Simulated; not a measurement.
# K2MnSe2O6, PBE: a self-consistent calculation at fixed positions

Program: an electronic-structure code (development build), plane waves with its own PAW datasets. The cell is disordered. It was generated, and needn't be a real material.

## Input

Lengths are in Å, energies in eV and positions fractional. Keys for the starting density, mixing and convergence are left out.

```yaml
crystal:
  lattice:
    - [4.728289, 1.105818, -1.112421]
    - [0.49421, 5.767872, 0.076305]
    - [-0.108447, -0.122666, 6.691685]
  atoms:
    - { symbol: K, position: [0.726173, 0.434662, 0.05394] }
    - { symbol: K, position: [0.394892, 0.105984, 0.678553] }
    - { symbol: Mn, position: [0.099606, 0.819328, 0.003079] }
    - { symbol: Se, position: [0.264062, 0.498967, 0.327636] }
    - { symbol: Se, position: [0.565813, 0.88846, 0.291394] }
    - { symbol: O, position: [0.972211, 0.528176, 0.529585] }
    - { symbol: O, position: [0.829202, 0.667134, 0.742165] }
    - { symbol: O, position: [0.728542, 0.343782, 0.454158] }
    - { symbol: O, position: [0.107921, 0.0076, 0.305859] }
    - { symbol: O, position: [0.512234, 0.656476, 0.552666] }
    - { symbol: O, position: [0.320676, 0.227427, 0.102336] }
kpoints:
  mp_grid: { grid: [4, 3, 3], shift: [0.0, 0.0, 0.0] }
magnetization:
  spin_polarized: false
scf:
  occupations: { method: fermi_dirac }
  lower_state_search: "off"
hamiltonian:
  pseudopotentials: { kind: paw }
  xc: pbe
basis:
  ecutwfc: 420
```

## Result

- Free energy: -21298.2486 eV per cell, -1936.2044 eV per atom (its zero depends on the PAW datasets)
- Energy extrapolated to zero smearing: -21298.0311 eV per cell
- Valence electrons: 101
- k-points at the start of the run: 19
- Spin: not polarised

Electrons near each atom are the smooth valence density's integral over a sphere (radii in Å: K 1.40, Mn 1.40, Se 1.40, O 0.95). The spheres may overlap, only waves up to 11 Å⁻¹ are summed, and the values aren't ionic charges.

| Atom | Electrons |
|---|---|
| K 1 | 7.94 |
| K 2 | 7.89 |
| Mn 3 | 13.95 |
| Se 4 | 14.91 |
| Se 5 | 14.68 |
| O 6 | 5.35 |
| O 7 | 5.39 |
| O 8 | 5.35 |
| O 9 | 5.39 |
| O 10 | 5.43 |
| O 11 | 5.46 |

Long-wave Fourier components of the smooth valence density, as its integral over the cell times exp(-iG·r), in electrons:

| h k l | d, Å | Re | Im |
|---|---|---|---|
| 0 0 1 | 6.477 | -6.90 | -24.5 |
| 0 1 0 | 5.510 | -6.58 | 13.4 |
| 1 0 0 | 4.600 | -5.77 | -9.64 |
| 0 1 1 | 4.353 | 10.3 | 2.57 |
| 1 0 -1 | 4.297 | 21.9 | -11.0 |
| 1 1 0 | 4.226 | -7.85 | 0.89 |
| 0 1 -1 | 4.056 | 9.55 | 3.91 |
| 1 1 -1 | 3.866 | 7.30 | 7.92 |
| 1 0 1 | 3.370 | 1.45 | 2.87 |
| 1 1 1 | 3.283 | 14.8 | 1.18 |
| 0 0 2 | 3.239 | 0.59 | 2.68 |
| 1 -1 0 | 3.095 | -3.44 | -9.41 |
| 1 -1 -1 | 3.053 | -15.3 | -21.1 |
| 1 0 -2 | 3.033 | 10.7 | 1.39 |

This state isn't known to be the ground state.
